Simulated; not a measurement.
# ScAg, r2SCAN: a self-consistent calculation at fixed positions

Program: an electronic-structure code (development build), plane waves with its own PAW datasets. The cell is strained, with displaced atoms. It was generated, and needn't be a real material.

## Input

Lengths are in Å, energies in eV and positions fractional. Keys for the starting density, mixing and convergence are left out.

```yaml
crystal:
  lattice:
    - [3.264689, -0.074855, -0.125269]
    - [-0.074855, 3.391342, 0.013394]
    - [-0.125269, 0.013394, 3.494092]
  atoms:
    - { symbol: Sc, position: [0.523892, 0.535777, 0.447876] }
    - { symbol: Ag, position: [0.011253, 0.990436, 0.984208] }
kpoints:
  mp_grid: { grid: [6, 5, 5], shift: [0.5, 0.5, 0.5] }
magnetization:
  spin_polarized: false
scf:
  occupations: { method: fermi_dirac }
  lower_state_search: "off"
hamiltonian:
  pseudopotentials: { kind: paw }
  xc: r2scan
basis:
  ecutwfc: 500
```

## Result

- Free energy: -9744.9450 eV per cell, -4872.4725 eV per atom (its zero depends on the PAW datasets)
- Energy extrapolated to zero smearing: -9744.9170 eV per cell
- Valence electrons: 30
- k-points at the start of the run: 75
- Spin: not polarised

Electrons near each atom are the smooth valence density's integral over a sphere (radii in Å: Sc 1.40, Ag 1.40). The spheres may overlap, only waves up to 11 Å⁻¹ are summed, and the values aren't ionic charges.

| Atom | Electrons |
|---|---|
| Sc 1 | 9.49 |
| Ag 2 | 18.26 |

Long-wave Fourier components of the smooth valence density, as the integral over the cell of the density times exp(-iG·r), in electrons:

| h k l | d, Å | Re | Im |
|---|---|---|---|
| 0 0 1 | 3.487 | 7.21 | -0.90 |
| 0 1 0 | 3.389 | 6.97 | 2.38 |
| 1 0 0 | 3.256 | 6.75 | 0.06 |
| 1 0 -1 | 2.473 | 15.1 | -4.19 |
| 0 1 1 | 2.437 | 15.5 | 2.19 |
| 0 1 -1 | 2.424 | 14.8 | -3.07 |
| 1 -1 0 | 2.402 | 15.3 | -0.98 |
| 1 1 0 | 2.297 | 14.3 | -1.87 |
| 1 0 1 | 2.296 | 14.6 | 1.13 |
| 1 -1 -1 | 2.034 | 4.13 | -0.87 |
| 1 1 -1 | 1.962 | 4.91 | 1.72 |
| 1 -1 1 | 1.926 | 4.21 | -1.77 |
| 1 1 1 | 1.877 | 3.74 | 0.84 |
| 0 0 2 | 1.743 | 9.19 | 3.31 |

This state isn't known to be the ground state.
